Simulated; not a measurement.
# BaGd2Cu2Te6, PBE: a self-consistent calculation at fixed positions

Program: an electronic-structure code (development build), plane waves with its own PAW datasets. The cell is a crystal's, with a point defect. It was generated, and needn't be a real material.

## Input

Lengths are in Å, energies in eV and positions fractional. Keys for the starting density, mixing and convergence are left out.

```yaml
crystal:
  lattice:
    - [4.535839, -0.047352, -0.012037]
    - [2.34654, -7.424189, -0.022255]
    - [0.030695, -0.024937, -11.508895]
  atoms:
    - { symbol: Ba, position: [0.260856, 0.493746, 0.249536] }
    - { symbol: Gd, position: [0.005448, 0.99933, 0.999264] }
    - { symbol: Gd, position: [0.995531, 0.999571, 0.507805] }
    - { symbol: Cu, position: [0.476063, 0.060635, 0.746973] }
    - { symbol: Cu, position: [0.535109, 0.934192, 0.245262] }
    - { symbol: Te, position: [0.358703, 0.273772, 0.935061] }
    - { symbol: Te, position: [0.634016, 0.729614, 0.433467] }
    - { symbol: Te, position: [0.628147, 0.728838, 0.065532] }
    - { symbol: Te, position: [0.361464, 0.273853, 0.564489] }
    - { symbol: Te, position: [0.072548, 0.861016, 0.752712] }
    - { symbol: Te, position: [0.923896, 0.136355, 0.249774] }
kpoints:
  mp_grid: { grid: [4, 3, 2], shift: [0.5, 0.5, 0.5] }
magnetization:
  spin_polarized: false
scf:
  occupations: { method: fermi_dirac }
  lower_state_search: "off"
hamiltonian:
  pseudopotentials: { kind: paw }
  xc: pbe
basis:
  ecutwfc: 420
```

## Result

- Free energy: -79740.3194 eV per cell, -7249.1199 eV per atom (its zero depends on the PAW datasets)
- Energy extrapolated to zero smearing: -79739.4734 eV per cell
- Valence electrons: 180
- k-points at the start of the run: 12
- Spin: not polarised

Electrons near each atom are the smooth valence density's integral over a sphere (radii in Å: Ba 1.40, Gd 1.40, Cu 1.40, Te 1.40). The spheres may overlap, only waves up to 11 Å⁻¹ are summed, and the values aren't ionic charges.

| Atom | Electrons |
|---|---|
| Ba 1 | 7.33 |
| Gd 2 | 15.81 |
| Gd 3 | 15.80 |
| Cu 4 | 18.35 |
| Cu 5 | 18.42 |
| Te 6 | 14.08 |
| Te 7 | 14.16 |
| Te 8 | 14.18 |
| Te 9 | 14.10 |
| Te 10 | 14.14 |
| Te 11 | 14.20 |

Long-wave Fourier components of the smooth valence density, as its integral over the cell times exp(-iG·r), in electrons:

| h k l | d, Å | Re | Im |
|---|---|---|---|
| 0 0 1 | 11.509 | 0.55 | -8.33 |
| 0 1 0 | 7.399 | 68.0 | 0.55 |
| 0 1 1 | 6.236 | 14.6 | 8.53 |
| 0 1 -1 | 6.212 | -14.0 | -7.40 |
| 0 0 2 | 5.754 | -2.07 | -2.49 |
| 0 1 2 | 4.552 | -18.6 | -2.99 |
| 0 1 -2 | 4.533 | -18.1 | 1.84 |
| 1 1 0 | 4.362 | -14.7 | 5.98 |
| 1 0 0 | 4.311 | -16.4 | -5.00 |
| 1 1 1 | 4.087 | -24.7 | -0.93 |
| 1 1 -1 | 4.070 | 25.1 | -1.71 |
| 1 0 1 | 4.042 | 25.2 | 0.40 |
| 1 0 -1 | 4.032 | -25.4 | -2.62 |
| 0 0 3 | 3.836 | -0.93 | 6.68 |

This state isn't known to be the ground state.
